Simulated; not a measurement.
# O6Ho2H6, PBE: a self-consistent calculation at fixed positions

Program: an electronic-structure code (development build), plane waves with its own PAW datasets. The cell is strained, with displaced atoms. It was generated, and needn't be a real material.

## Input

Lengths are in Å, energies in eV and positions fractional. Keys for the starting density, mixing and convergence are left out.

```yaml
crystal:
  lattice:
    - [6.287236, -0.035365, -0.056381]
    - [-3.174245, 5.374265, 0.000592]
    - [-0.03197, -0.01807, 3.568479]
  atoms:
    - { symbol: O, position: [0.396854, 0.315582, 0.247416] }
    - { symbol: O, position: [0.084086, 0.395674, 0.744899] }
    - { symbol: O, position: [0.690075, 0.07763, 0.252475] }
    - { symbol: O, position: [0.605175, 0.690843, 0.738899] }
    - { symbol: O, position: [0.914422, 0.605338, 0.249303] }
    - { symbol: O, position: [0.312011, 0.919392, 0.741854] }
    - { symbol: Ho, position: [0.331794, 0.66515, 0.245707] }
    - { symbol: Ho, position: [0.66257, 0.331115, 0.747108] }
    - { symbol: H, position: [0.272742, 0.132303, 0.250758] }
    - { symbol: H, position: [0.134251, 0.2713, 0.754309] }
    - { symbol: H, position: [0.86299, 0.140569, 0.240124] }
    - { symbol: H, position: [0.723025, 0.863391, 0.75138] }
    - { symbol: H, position: [0.858861, 0.724935, 0.257382] }
    - { symbol: H, position: [0.136016, 0.860316, 0.755961] }
kpoints:
  mp_grid: { grid: [4, 4, 5], shift: [0.5, 0.5, 0.0] }
magnetization:
  spin_polarized: false
scf:
  occupations: { method: fermi_dirac }
  lower_state_search: "off"
hamiltonian:
  pseudopotentials: { kind: paw }
  xc: pbe
basis:
  ecutwfc: 420
```

## Result

- Free energy: -26142.9493 eV per cell, -1867.3535 eV per atom (its zero depends on the PAW datasets)
- Energy extrapolated to zero smearing: -26142.2209 eV per cell
- Valence electrons: 84
- k-points at the start of the run: 40
- Spin: not polarised

Electrons near each atom are the smooth valence density's integral over a sphere (radii in Å: O 0.95, Ho 1.40, H 0.66). The spheres may overlap, only waves up to 11 Å⁻¹ are summed, and the values aren't ionic charges.

| Atom | Electrons |
|---|---|
| O 1 | 5.82 |
| O 2 | 5.85 |
| O 3 | 5.87 |
| O 4 | 5.87 |
| O 5 | 5.84 |
| O 6 | 5.85 |
| Ho 7 | 18.86 |
| Ho 8 | 18.85 |
| H 9 | 0.98 |
| H 10 | 1.04 |
| H 11 | 1.11 |
| H 12 | 1.13 |
| H 13 | 1.05 |
| H 14 | 1.05 |

Long-wave Fourier components of the smooth valence density, as its integral over the cell times exp(-iG·r), in electrons:

| h k l | d, Å | Re | Im |
|---|---|---|---|
| 1 -1 0 | 5.449 | -19.0 | 0.15 |
| 1 0 0 | 5.395 | -19.7 | -0.15 |
| 0 1 0 | 5.356 | -19.2 | 0.02 |
| 0 0 1 | 3.568 | -0.56 | -0.01 |
| 2 -1 0 | 3.143 | 16.3 | 0.68 |
| 1 -2 0 | 3.120 | 16.4 | 0.05 |
| 1 1 0 | 3.090 | 16.2 | 0.81 |
| 1 0 -1 | 3.005 | 15.4 | -0.14 |
| 1 -1 -1 | 2.999 | -15.7 | 0.39 |
| 0 1 -1 | 2.984 | -15.8 | -0.23 |
| 1 -1 1 | 2.971 | 15.6 | 0.25 |
| 0 1 1 | 2.955 | 15.4 | 0.52 |
| 1 0 1 | 2.948 | -14.9 | -0.95 |
| 2 -2 0 | 2.724 | -14.6 | -0.18 |

This state isn't known to be the ground state.
